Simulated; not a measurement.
# I2NC5H3Sb4Pr2Pd2, PBE: a self-consistent calculation at fixed positions

Program: an electronic-structure code (development build), plane waves with its own PAW datasets. The cell is a stack of two films. It was generated, and needn't be a real material.

## Input

Lengths are in Å, energies in eV and positions fractional. Keys for the starting density, mixing and convergence are left out.

```yaml
crystal:
  lattice:
    - [4.547483, -0.061465, -0.038427]
    - [-0.276478, 4.656659, 0.042875]
    - [-0.160607, 0.171981, 19.031337]
  atoms:
    - { symbol: I, position: [0.680156, 0.8202, 0.071946] }
    - { symbol: I, position: [0.679545, 0.816637, 0.387409] }
    - { symbol: "N", position: [0.618874, 0.757753, 0.229453] }
    - { symbol: C, position: [0.510155, 0.647925, 0.170548] }
    - { symbol: C, position: [0.50761, 0.648182, 0.29287] }
    - { symbol: C, position: [0.269816, 0.418014, 0.162698] }
    - { symbol: C, position: [0.27327, 0.407196, 0.295076] }
    - { symbol: H, position: [0.201282, 0.339298, 0.113334] }
    - { symbol: H, position: [0.194502, 0.337653, 0.345774] }
    - { symbol: C, position: [0.171459, 0.310371, 0.22727] }
    - { symbol: H, position: [0.002813, 0.148318, 0.229924] }
    - { symbol: Sb, position: [0.502316, 0.674113, 0.788443] }
    - { symbol: Sb, position: [0.014409, 0.182708, 0.786791] }
    - { symbol: Sb, position: [0.506963, 0.180487, 0.86568] }
    - { symbol: Sb, position: [0.006664, 0.682802, 0.709797] }
    - { symbol: Pr, position: [0.501877, 0.179456, 0.670368] }
    - { symbol: Pr, position: [0.007728, 0.681811, 0.908018] }
    - { symbol: Pd, position: [0.504125, 0.678238, 0.53794] }
    - { symbol: Pd, position: [0.009471, 0.185599, 0.5357] }
kpoints:
  mp_grid: { grid: [4, 4, 1], shift: [0.0, 0.0, 0.5] }
magnetization:
  spin_polarized: false
scf:
  occupations: { method: fermi_dirac }
  lower_state_search: "off"
hamiltonian:
  pseudopotentials: { kind: paw }
  xc: pbe
basis:
  ecutwfc: 420
```

## Result

- Free energy: -70456.6883 eV per cell, -3708.2468 eV per atom (its zero depends on the PAW datasets)
- Energy extrapolated to zero smearing: -70456.1886 eV per cell
- Valence electrons: 184
- k-points at the start of the run: 10
- Spin: not polarised

Electrons near each atom are the smooth valence density's integral over a sphere (radii in Å: I 1.40, N 1.02, C 1.06, H 0.66, Sb 1.40, Pr 1.40, Pd 1.40). The spheres may overlap, only waves up to 11 Å⁻¹ are summed, and the values aren't ionic charges.

| Atom | Electrons |
|---|---|
| I 1 | 15.13 |
| I 2 | 15.12 |
| N 3 | 5.42 |
| C 4 | 4.51 |
| C 5 | 4.35 |
| C 6 | 4.59 |
| C 7 | 4.47 |
| H 8 | 0.91 |
| H 9 | 0.88 |
| C 10 | 4.67 |
| H 11 | 0.94 |
| Sb 12 | 13.50 |
| Sb 13 | 13.49 |
| Sb 14 | 13.38 |
| Sb 15 | 13.34 |
| Pr 16 | 10.46 |
| Pr 17 | 10.50 |
| Pd 18 | 16.92 |
| Pd 19 | 16.91 |

Long-wave Fourier components of the smooth valence density, as its integral over the cell times exp(-iG·r), in electrons:

| h k l | d, Å | Re | Im |
|---|---|---|---|
| 0 0 1 | 19.027 | -11.5 | 36.4 |
| 0 0 2 | 9.514 | -17.0 | 3.56 |
| 0 0 3 | 6.342 | -29.2 | -6.50 |
| 0 0 4 | 4.757 | 6.16 | -27.1 |
| 0 1 0 | 4.652 | -0.16 | 24.7 |
| 0 1 1 | 4.537 | 14.4 | 5.56 |
| 1 0 0 | 4.535 | -18.5 | 14.9 |
| 0 1 -1 | 4.501 | -14.5 | -0.23 |
| 1 0 -1 | 4.428 | -8.79 | -11.0 |
| 1 0 1 | 4.396 | 6.63 | 13.4 |
| 0 1 2 | 4.208 | 10.7 | 9.86 |
| 0 1 -2 | 4.151 | 10.3 | 2.77 |
| 1 0 -2 | 4.119 | 3.69 | 14.9 |
| 1 0 2 | 4.069 | -3.16 | 10.7 |

This state isn't known to be the ground state.
